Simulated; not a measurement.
# Si, a composed functional: a self-consistent calculation at fixed positions

Program: an electronic-structure code (development build), plane waves with its own PAW datasets. The system is an isolated atom, molecule or cluster in a periodic box.

## Input

Lengths are in Å, energies in eV and positions fractional. Keys for the starting density, mixing and convergence are left out.

```yaml
crystal:
  lattice:
    - [9.658727, 0.0, 0.0]
    - [0.0, 11.133027, 0.0]
    - [0.0, 0.0, 10.403466]
  atoms:
    - { symbol: Si, position: [0.736293, 0.574218, 0.422498] }
kpoints:
  mp_grid: { grid: [1, 1, 1], shift: [0.0, 0.0, 0.0] }
magnetization:
  spin_polarized: false
scf:
  occupations: { method: gaussian, width: 0.1019 }
  lower_state_search: "off"
hamiltonian:
  pseudopotentials: { kind: paw }
  xc: { exchange: { pbe: 0.39, rpw86: 0.61 }, correlation: pbe }
basis:
  ecutwfc: 420
```

## Result

- Free energy: -638.0456 eV per cell, -638.0456 eV per atom (its zero depends on the PAW datasets)
- Energy extrapolated to zero smearing: -637.9670 eV per cell
- Valence electrons: 4
- k-points at the start of the run: 1
- Spin: not polarised

Electrons near each atom are the smooth valence density's integral over a sphere (radii in Å: Si 1.40). The spheres may overlap, only waves up to 11 Å⁻¹ are summed, and the values aren't ionic charges.

| Atom | Electrons |
|---|---|
| Si 1 | 2.54 |

Long-wave Fourier components of the smooth valence density, as its integral over the cell times exp(-iG·r), in electrons:

| h k l | d, Å | Re | Im |
|---|---|---|---|
| 0 1 0 | 11.133 | -3.20 | 1.61 |
| 0 0 1 | 10.403 | -3.12 | -1.65 |
| 1 0 0 | 9.659 | -0.30 | 3.45 |
| 0 1 1 | 7.601 | 3.17 | 0.07 |
| 0 1 -1 | 7.601 | 1.84 | -2.59 |
| 1 1 0 | 7.296 | -1.16 | -2.89 |
| 1 -1 0 | 7.296 | 1.63 | -2.65 |
| 1 0 1 | 7.078 | 1.66 | -2.58 |
| 1 0 -1 | 7.078 | -1.20 | -2.82 |
| 1 1 1 | 5.973 | -0.29 | 2.75 |
| 1 1 -1 | 5.973 | 2.11 | 1.79 |
| 1 -1 1 | 5.973 | -2.38 | 1.40 |
| 1 -1 -1 | 5.973 | -0.18 | 2.76 |
| 0 2 0 | 5.566 | 1.56 | -2.10 |

This state isn't known to be the ground state.
